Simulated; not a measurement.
# Eu2S4Rb2, PBE +U: a self-consistent calculation at fixed positions

Program: an electronic-structure code (development build), plane waves with its own PAW datasets. The cell is strained, with displaced atoms. It was generated, and needn't be a real material.

## Input

Lengths are in Å, energies in eV and positions fractional. Keys for the starting density, mixing and convergence are left out.

```yaml
crystal:
  lattice:
    - [6.272836, 3.613356, 0.007853]
    - [-2.099676, 3.628478, -0.019881]
    - [2.116589, 1.176802, 7.768269]
  atoms:
    - { symbol: Eu, position: [0.987603, 0.50926, 0.512422], spin: 7.0 }
    - { symbol: Eu, position: [0.503231, 0.018905, 0.487802], spin: 7.0 }
    - { symbol: S, position: [0.26231, 0.520434, 0.679961], spin: 0.0 }
    - { symbol: S, position: [0.763352, 0.968463, 0.682456], spin: 0.0 }
    - { symbol: S, position: [0.228849, 0.989955, 0.297239], spin: 0.0 }
    - { symbol: S, position: [0.720111, 0.526644, 0.307789], spin: 0.0 }
    - { symbol: Rb, position: [0.99797, 0.980936, 0.013555], spin: 0.0 }
    - { symbol: Rb, position: [0.497863, 0.518411, 0.004109], spin: 0.0 }
kpoints:
  mp_grid: { grid: [3, 4, 3], shift: [0.5, 0.5, 0.0] }
magnetization:
  spin_polarized: true
scf:
  occupations: { method: gaussian, width: 0.0962 }
hamiltonian:
  pseudopotentials: { kind: paw }
  xc: pbe
  hubbard:
    projectors: all-electron-ortho-atomic
    sites: [{ species: Eu, l: f, u_eff: 5.14 }]
total_charge: 1
basis:
  ecutwfc: 420
```

## Result

- Free energy: -27692.2810 eV per cell, -3461.5351 eV per atom (its zero depends on the PAW datasets)
- Energy extrapolated to zero smearing: -27692.2646 eV per cell
- Valence electrons: 75
- k-points at the start of the run: 18
- Spin: collinear
- Total spin moment of the cell: about 12.1 μB

Electrons near each atom are the smooth valence density's integral over a sphere (radii in Å: Eu 1.40, S 1.32, Rb 1.40). The spheres may overlap, only waves up to 11 Å⁻¹ are summed, and the values aren't ionic charges. The spin moments are the program's own, from other spheres that don't overlap.

| Atom | Electrons | Spin moment, μB |
|---|---|---|
| Eu 1 | 14.60 | 6.14 |
| Eu 2 | 14.59 | 6.17 |
| S 3 | 5.24 | -0.08 |
| S 4 | 5.30 | -0.09 |
| S 5 | 5.21 | -0.08 |
| S 6 | 5.28 | -0.09 |
| Rb 7 | 7.45 | 0.00 |
| Rb 8 | 7.45 | 0.00 |

Long-wave Fourier components of the smooth valence density, as its integral over the cell times exp(-iG·r), in electrons:

| h k l | d, Å | Re | Im |
|---|---|---|---|
| 0 0 1 | 7.765 | -22.9 | -1.25 |
| 1 0 0 | 6.909 | -0.30 | 1.38 |
| 1 0 1 | 6.154 | -0.10 | 0.42 |
| 1 0 -1 | 4.533 | 0.33 | -3.27 |
| 0 1 0 | 4.192 | -0.06 | 2.93 |
| 1 0 2 | 3.922 | -0.37 | -3.10 |
| 0 0 2 | 3.883 | 22.8 | -2.37 |
| 0 1 -1 | 3.704 | 0.70 | 3.26 |
| 0 1 1 | 3.674 | -0.06 | -1.01 |
| 1 1 0 | 3.585 | -10.6 | 1.45 |
| 1 -1 0 | 3.582 | -9.30 | -2.36 |
| 2 0 1 | 3.578 | -9.68 | -1.29 |
| 1 -1 1 | 3.475 | 18.3 | 0.80 |
| 2 0 0 | 3.454 | 18.3 | 0.46 |

This state isn't known to be the ground state.
